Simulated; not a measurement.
# Ca2C2O6, LDA: a self-consistent calculation at fixed positions

Program: an electronic-structure code (development build), plane waves with its own PAW datasets. The cell matches entry 9015390 of the Crystallography Open Database, at 1.019 times its volume per atom.

## Input

Lengths are in Å, energies in eV and positions fractional. Keys for the starting density, mixing and convergence are left out.

```yaml
crystal:
  lattice:
    - [2.51068663, 1.44954585, 5.72502038]
    - [-2.51068663, 1.44954585, 5.72502038]
    - [0.0, -2.89910177, 5.72502038]
  atoms:
    - { symbol: Ca, position: [0.0, 0.0, 0.0] }
    - { symbol: Ca, position: [0.5, 0.5, 0.5] }
    - { symbol: C, position: [0.25, 0.25, 0.25] }
    - { symbol: C, position: [0.75, 0.75, 0.75] }
    - { symbol: O, position: [0.50667, 0.99333, 0.25] }
    - { symbol: O, position: [0.25, 0.50667, 0.99333] }
    - { symbol: O, position: [0.99333, 0.25, 0.50667] }
    - { symbol: O, position: [0.49333, 0.00667, 0.75] }
    - { symbol: O, position: [0.75, 0.49333, 0.00667] }
    - { symbol: O, position: [0.00667, 0.75, 0.49333] }
kpoints:
  mp_grid: { grid: [4, 4, 4], shift: [0.5, 0.5, 0.5] }
magnetization:
  spin_polarized: false
scf:
  occupations: { method: gaussian, width: 0.0487 }
  lower_state_search: "off"
hamiltonian:
  pseudopotentials: { kind: paw }
  xc: lda
basis:
  ecutwfc: 420
```

## Result

- Free energy: -7370.8934 eV per cell, -737.0893 eV per atom (its zero depends on the PAW datasets)
- Energy extrapolated to zero smearing: -7370.8934 eV per cell
- Valence electrons: 64
- k-points at the start of the run: 10
- Spin: not polarised

Electrons near each atom are the smooth valence density's integral over a sphere (radii in Å: Ca 1.40, C 1.06, O 0.95). The spheres may overlap, only waves up to 11 Å⁻¹ are summed, and the values aren't ionic charges.

| Atom | Electrons |
|---|---|
| Ca 1 | 8.52 |
| Ca 2 | 8.52 |
| C 3 | 5.93 |
| C 4 | 5.93 |
| O 5 | 5.94 |
| O 6 | 5.94 |
| O 7 | 5.94 |
| O 8 | 5.94 |
| O 9 | 5.94 |
| O 10 | 5.94 |

Long-wave Fourier components of the smooth valence density, as its integral over the cell times exp(-iG·r), in electrons:

| h k l | d, Å | Re | Im |
|---|---|---|---|
| 1 1 0 | 3.880 | -0.84 | 0.00 |
| 0 1 1 | 3.880 | -0.84 | 0.00 |
| 1 0 1 | 3.880 | -0.84 | 0.00 |
| 1 2 1 | 3.055 | 23.7 | 0.00 |
| 2 1 1 | 3.055 | 23.7 | 0.00 |
| 1 1 2 | 3.055 | 23.7 | 0.00 |
| 2 2 2 | 2.862 | -19.2 | 0.00 |
| 0 1 -1 | 2.511 | 4.17 | 0.00 |
| 1 0 -1 | 2.511 | 4.17 | 0.00 |
| 1 -1 0 | 2.511 | 4.17 | 0.00 |
| 0 1 2 | 2.299 | -15.0 | 0.00 |
| 1 2 0 | 2.299 | -15.0 | 0.00 |
| 2 1 0 | 2.299 | 15.0 | 0.00 |
| 0 2 1 | 2.299 | 15.0 | 0.00 |

This state isn't known to be the ground state.
